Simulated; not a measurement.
# F12Au2Pd2, r2SCAN: a self-consistent calculation at fixed positions

Program: an electronic-structure code (development build), plane waves with its own PAW datasets. The cell is a known structure type with other elements put in, then strained and with its atoms displaced. It was generated, and needn't be a real material.

## Input

Lengths are in Å, energies in eV and positions fractional. Keys for the starting density, mixing and convergence are left out.

```yaml
crystal:
  lattice:
    - [2.433644, 4.482072, 0.007747]
    - [-4.891904, -0.09779, 0.026084]
    - [-2.281891, -1.297541, 9.612514]
  atoms:
    - { symbol: F, position: [0.398254, 0.951828, 0.134908] }
    - { symbol: F, position: [0.640735, 0.052941, 0.884415] }
    - { symbol: F, position: [0.060415, 0.490469, 0.367539] }
    - { symbol: F, position: [0.989578, 0.54191, 0.632371] }
    - { symbol: Au, position: [0.501417, 0.524651, 0.491996] }
    - { symbol: F, position: [0.739943, 0.871302, 0.357645] }
    - { symbol: F, position: [0.229384, 0.108519, 0.642909] }
    - { symbol: Au, position: [0.955505, 0.969157, 0.005625] }
    - { symbol: F, position: [0.420346, 0.158713, 0.372797] }
    - { symbol: F, position: [0.555149, 0.810661, 0.611077] }
    - { symbol: F, position: [0.97046, 0.263675, 0.133868] }
    - { symbol: F, position: [0.036351, 0.738123, 0.866623] }
    - { symbol: F, position: [0.610109, 0.543283, 0.131992] }
    - { symbol: F, position: [0.385208, 0.460737, 0.857078] }
    - { symbol: Pd, position: [0.699628, 0.198953, 0.246124] }
    - { symbol: Pd, position: [0.328538, 0.791387, 0.734253] }
kpoints:
  mp_grid: { grid: [4, 4, 2], shift: [0.5, 0.5, 0.0] }
magnetization:
  spin_polarized: false
scf:
  occupations: { method: fermi_dirac, width: 0.0123 }
  lower_state_search: "off"
hamiltonian:
  pseudopotentials: { kind: paw }
  xc: r2scan
basis:
  ecutwfc: 500
```

## Result

- Free energy: -49997.6070 eV per cell, -3124.8504 eV per atom (its zero depends on the PAW datasets)
- Energy extrapolated to zero smearing: -49997.6065 eV per cell
- Valence electrons: 158
- k-points at the start of the run: 16
- Spin: not polarised

Electrons near each atom are the smooth valence density's integral over a sphere (radii in Å: F 0.96, Au 1.40, Pd 1.40). The spheres may overlap, only waves up to 11 Å⁻¹ are summed, and the values aren't ionic charges.

| Atom | Electrons |
|---|---|
| F 1 | 6.79 |
| F 2 | 6.72 |
| F 3 | 6.69 |
| F 4 | 6.75 |
| Au 5 | 17.86 |
| F 6 | 6.85 |
| F 7 | 6.74 |
| Au 8 | 17.65 |
| F 9 | 6.67 |
| F 10 | 6.84 |
| F 11 | 6.76 |
| F 12 | 6.65 |
| F 13 | 6.68 |
| F 14 | 6.70 |
| Pd 15 | 18.50 |
| Pd 16 | 18.35 |

Long-wave Fourier components of the smooth valence density, as its integral over the cell times exp(-iG·r), in electrons:

| h k l | d, Å | Re | Im |
|---|---|---|---|
| 0 0 1 | 9.606 | -1.30 | -2.37 |
| 0 0 2 | 4.803 | -4.92 | -2.99 |
| 1 0 0 | 4.398 | -16.6 | 3.01 |
| 1 -1 -1 | 4.251 | 1.12 | -1.42 |
| 0 1 0 | 4.205 | 8.87 | 7.55 |
| 1 0 -1 | 4.202 | -7.23 | 7.73 |
| 1 -1 0 | 4.160 | -5.51 | 8.91 |
| 0 1 1 | 4.083 | -6.16 | -4.77 |
| 1 0 1 | 3.823 | 53.2 | 8.23 |
| 1 -1 -2 | 3.663 | 48.7 | -1.88 |
| 0 1 -1 | 3.656 | 54.7 | -1.33 |
| 1 -1 1 | 3.494 | 1.19 | -0.54 |
| 1 0 -2 | 3.466 | 10.9 | 5.57 |
| 0 1 2 | 3.428 | -4.56 | 2.49 |

This state isn't known to be the ground state.
